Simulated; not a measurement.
# O2Se4K4, a composed functional: a self-consistent calculation at fixed positions

Program: an electronic-structure code (development build), plane waves with its own PAW datasets. The cell is a known structure type with other elements put in, at an estimated volume. It was generated, and needn't be a real material.

## Input

Lengths are in Å, energies in eV and positions fractional. Keys for the starting density, mixing and convergence are left out.

```yaml
crystal:
  lattice:
    - [0.0, 0.0, 6.328998]
    - [7.100277, 0.0, 0.0]
    - [3.550139, 6.471372, -3.164499]
  atoms:
    - { symbol: O, position: [0.25, 0.0, 0.0] }
    - { symbol: O, position: [0.75, 0.0, 0.0] }
    - { symbol: Se, position: [0.8965, 0.2988, 0.793] }
    - { symbol: Se, position: [0.1035, 0.7012, 0.207] }
    - { symbol: Se, position: [0.6035, 0.0918, 0.207] }
    - { symbol: Se, position: [0.3965, 0.9082, 0.793] }
    - { symbol: K, position: [0.1478, 0.1972, 0.2956] }
    - { symbol: K, position: [0.8522, 0.8028, 0.7044] }
    - { symbol: K, position: [0.3522, 0.4928, 0.7044] }
    - { symbol: K, position: [0.6478, 0.5072, 0.2956] }
kpoints:
  mp_grid: { grid: [3, 3, 3], shift: [0.0, 0.0, 0.0] }
magnetization:
  spin_polarized: false
scf:
  occupations: { method: fermi_dirac }
  lower_state_search: "off"
hamiltonian:
  pseudopotentials: { kind: paw }
  xc: { exchange: { slater: 0.53, rpw86: 0.47 }, correlation: pbesol }
basis:
  ecutwfc: 420
```

## Result

- Free energy: -28886.5933 eV per cell, -2888.6593 eV per atom (its zero depends on the PAW datasets)
- Energy extrapolated to zero smearing: -28886.3541 eV per cell
- Valence electrons: 112
- k-points at the start of the run: 8
- Spin: not polarised

Electrons near each atom are the smooth valence density's integral over a sphere (radii in Å: O 0.95, Se 1.40, K 1.40). The spheres may overlap, only waves up to 11 Å⁻¹ are summed, and the values aren't ionic charges.

| Atom | Electrons |
|---|---|
| O 1 | 5.22 |
| O 2 | 5.22 |
| Se 3 | 14.70 |
| Se 4 | 14.70 |
| Se 5 | 14.70 |
| Se 6 | 14.70 |
| K 7 | 7.82 |
| K 8 | 7.82 |
| K 9 | 7.82 |
| K 10 | 7.82 |

Long-wave Fourier components of the smooth valence density, as its integral over the cell times exp(-iG·r), in electrons:

| h k l | d, Å | Re | Im |
|---|---|---|---|
| 0 0 1 | 6.471 | 18.3 | 0.00 |
| 0 1 0 | 6.225 | 16.6 | 0.00 |
| 0 1 1 | 6.225 | 16.6 | 0.00 |
| 1 -1 0 | 3.816 | -25.9 | 0.00 |
| 1 -1 -2 | 3.816 | 25.9 | 0.00 |
| 1 1 1 | 3.816 | 25.9 | 0.00 |
| 1 1 -1 | 3.816 | -25.9 | 0.00 |
| 0 1 2 | 3.687 | 15.7 | 0.00 |
| 0 1 -1 | 3.687 | 15.7 | 0.00 |
| 0 2 1 | 3.550 | -36.1 | 0.00 |
| 0 0 2 | 3.236 | -48.0 | 0.00 |
| 2 0 -1 | 3.164 | 57.0 | 0.00 |
| 0 2 0 | 3.112 | 1.69 | 0.00 |
| 0 2 2 | 3.112 | 1.69 | 0.00 |

This state isn't known to be the ground state.
